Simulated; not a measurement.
# NaAg2BiS4, a composed functional: a self-consistent calculation at fixed positions

Program: an electronic-structure code (development build), plane waves with its own PAW datasets. The cell is a known structure type with other elements put in, then strained and with its atoms displaced. It was generated, and needn't be a real material.

## Input

Lengths are in Å, energies in eV and positions fractional. Keys for the starting density, mixing and convergence are left out.

```yaml
crystal:
  lattice:
    - [-3.242373, 3.192759, 3.931126]
    - [3.275426, -3.27952, 4.028615]
    - [3.281871, 3.319017, -4.001721]
  atoms:
    - { symbol: Na, position: [0.515457, 0.463577, 0.966676] }
    - { symbol: Ag, position: [0.739499, 0.249622, 0.523813] }
    - { symbol: Ag, position: [0.247736, 0.728957, 0.466332] }
    - { symbol: Bi, position: [0.982766, 0.009683, 0.991651] }
    - { symbol: S, position: [0.327073, 0.354221, 0.368553] }
    - { symbol: S, position: [0.666808, 0.063819, 0.029219] }
    - { symbol: S, position: [0.994339, 0.972074, 0.599723] }
    - { symbol: S, position: [0.068209, 0.716863, 0.010893] }
kpoints:
  mp_grid: { grid: [2, 2, 3], shift: [0, 0, 0] }
magnetization:
  spin_polarized: false
scf:
  occupations: { method: fermi_dirac, width: 0.0978 }
hamiltonian:
  pseudopotentials: { kind: paw }
  xc:
    exchange: pbe
    correlation: pbe
    exx: { coeff: 0.361, omega: 0.251 }
basis:
  ecutwfc: 420
```

## Result

The hybrid ran on the mesh above. Its free energy and density were then corrected to a 4×4×4 mesh, by adding the change that a PBE run showed between the two meshes.

- Free energy: -32686.6899 eV per cell, -4085.8362 eV per atom (its zero depends on the PAW datasets)
- Valence electrons: 86
- k-points at the start of the run: 8
- Spin: not polarised

Electrons near each atom are the smooth valence density's integral over a sphere (radii in Å: Na 1.40, Ag 1.40, Bi 1.40, S 1.32). The spheres may overlap, only waves up to 11 Å⁻¹ are summed, and the values aren't ionic charges.

| Atom | Electrons |
|---|---|
| Na 1 | 8.16 |
| Ag 2 | 18.09 |
| Ag 3 | 18.25 |
| Bi 4 | 14.05 |
| S 5 | 5.81 |
| S 6 | 5.80 |
| S 7 | 5.52 |
| S 8 | 6.01 |

Long-wave Fourier components of the smooth valence density, as its integral over the cell times exp(-iG·r), in electrons:

| h k l | d, Å | Re | Im |
|---|---|---|---|
| 0 1 -1 | 5.094 | 4.49 | -1.05 |
| 0 1 0 | 5.082 | 6.76 | -2.77 |
| 1 0 -1 | 5.040 | 12.7 | 3.27 |
| 1 0 0 | 4.986 | 7.05 | 0.13 |
| 0 0 1 | 4.648 | -10.6 | -0.53 |
| 1 -1 0 | 4.592 | -11.0 | -0.49 |
| 1 1 -1 | 3.979 | -16.7 | -1.83 |
| 1 -1 -1 | 3.278 | 30.7 | -4.82 |
| 1 -1 1 | 3.255 | 33.9 | 0.56 |
| 0 2 -1 | 3.039 | 36.4 | -4.47 |
| 1 1 -2 | 3.037 | 40.3 | 7.67 |
| 1 1 0 | 3.009 | 41.3 | 12.3 |
| 2 0 -1 | 2.976 | 36.6 | -8.79 |
| 0 1 -2 | 2.764 | 7.91 | 6.02 |

This state isn't known to be the ground state.
